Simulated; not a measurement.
# PdH3Eu, PBE +U with spin-orbit coupling: a self-consistent calculation at fixed positions

Program: an electronic-structure code (development build), plane waves with its own PAW datasets. The cell is strained, with displaced atoms. It was generated, and needn't be a real material.

## Input

Lengths are in Å, energies in eV and positions fractional. Keys for the starting density, mixing and convergence are left out.

```yaml
crystal:
  lattice:
    - [3.8674, 0.00149, -0.005286]
    - [0.00149, 3.799806, -0.043112]
    - [-0.005286, -0.043112, 3.790876]
  atoms:
    - { symbol: Pd, position: [0.972611, 0.950894, 0.004085], spin: 1, spin_axis: [0.79771, 0.18755, -0.57314] }
    - { symbol: H, position: [0.480633, 0.017263, 0.025078] }
    - { symbol: H, position: [0.976848, 0.49639, 0.994293] }
    - { symbol: H, position: [0.003366, 0.018913, 0.498058] }
    - { symbol: Eu, position: [0.551586, 0.459579, 0.490898], spin: 7, spin_axis: [0.79771, 0.18755, -0.57314] }
kpoints:
  mp_grid: { grid: [5, 5, 5], shift: [0.0, 0.0, 0.0] }
magnetization:
  noncollinear: true
  spin_orbit: true
scf:
  occupations: { method: fermi_dirac, width: 0.0585 }
hamiltonian:
  pseudopotentials: { kind: paw_fr }
  xc: pbe
  hubbard:
    projectors: all-electron-ortho-atomic
    sites: [{ species: Eu, l: f, u_eff: 3.78 }]
basis:
  ecutwfc: 420
```

## Result

- Free energy: -15800.2304 eV per cell, -3160.0461 eV per atom (its zero depends on the PAW datasets)
- Energy extrapolated to zero smearing: -15800.2208 eV per cell
- Valence electrons: 38
- k-points at the start of the run: 125
- Spin: spinor wavefunctions
- Total spin moment of the cell: about (4.2, 4.5, -3.5) μB

Electrons near each atom are the smooth valence density's integral over a sphere (radii in Å: Pd 1.40, H 0.66, Eu 1.40). The spheres may overlap, only waves up to 11 Å⁻¹ are summed, and the values aren't ionic charges. The spin moments are the program's own, under a smooth weight round each atom that overlaps its neighbours', so an atom can show some of a neighbour's spin and they needn't add up to the total.

| Atom | Electrons | Spin moment (x, y, z), μB |
|---|---|---|
| Pd 1 | 17.49 | 0.03, 0.03, -0.02 |
| H 2 | 0.63 | 0.04, 0.04, -0.03 |
| H 3 | 0.67 | 0.04, 0.05, -0.04 |
| H 4 | 0.64 | 0.04, 0.05, -0.04 |
| Eu 5 | 14.89 | 3.83, 4.16, -3.16 |

Eigenvalues of the Hubbard occupation matrices (spin and orbital together):

- Eu 5 4f: 0.00 0.00 0.00 0.00 0.00 0.00 0.00 0.98 0.98 0.99 0.99 0.99 0.99 0.99

Long-wave Fourier components of the smooth valence density, as its integral over the cell times exp(-iG·r), in electrons:

| h k l | d, Å | Re | Im |
|---|---|---|---|
| 1 0 0 | 3.867 | 3.15 | 6.15 |
| 0 1 0 | 3.799 | 2.47 | 1.01 |
| 0 0 1 | 3.790 | 2.76 | -1.13 |
| 0 1 -1 | 2.714 | 18.2 | 5.39 |
| 1 1 0 | 2.711 | 17.7 | 4.13 |
| 1 0 -1 | 2.711 | 18.1 | -1.29 |
| 1 -1 0 | 2.709 | 17.4 | -6.49 |
| 1 0 1 | 2.703 | 18.4 | -0.64 |
| 0 1 1 | 2.653 | 17.7 | 5.46 |
| 1 1 -1 | 2.224 | -1.12 | 4.98 |
| 1 -1 1 | 2.219 | 0.74 | 1.97 |
| 1 -1 -1 | 2.189 | 1.25 | 2.92 |
| 1 1 1 | 2.186 | -0.93 | 3.80 |
| 2 0 0 | 1.934 | 12.3 | -0.86 |

This state isn't known to be the ground state.
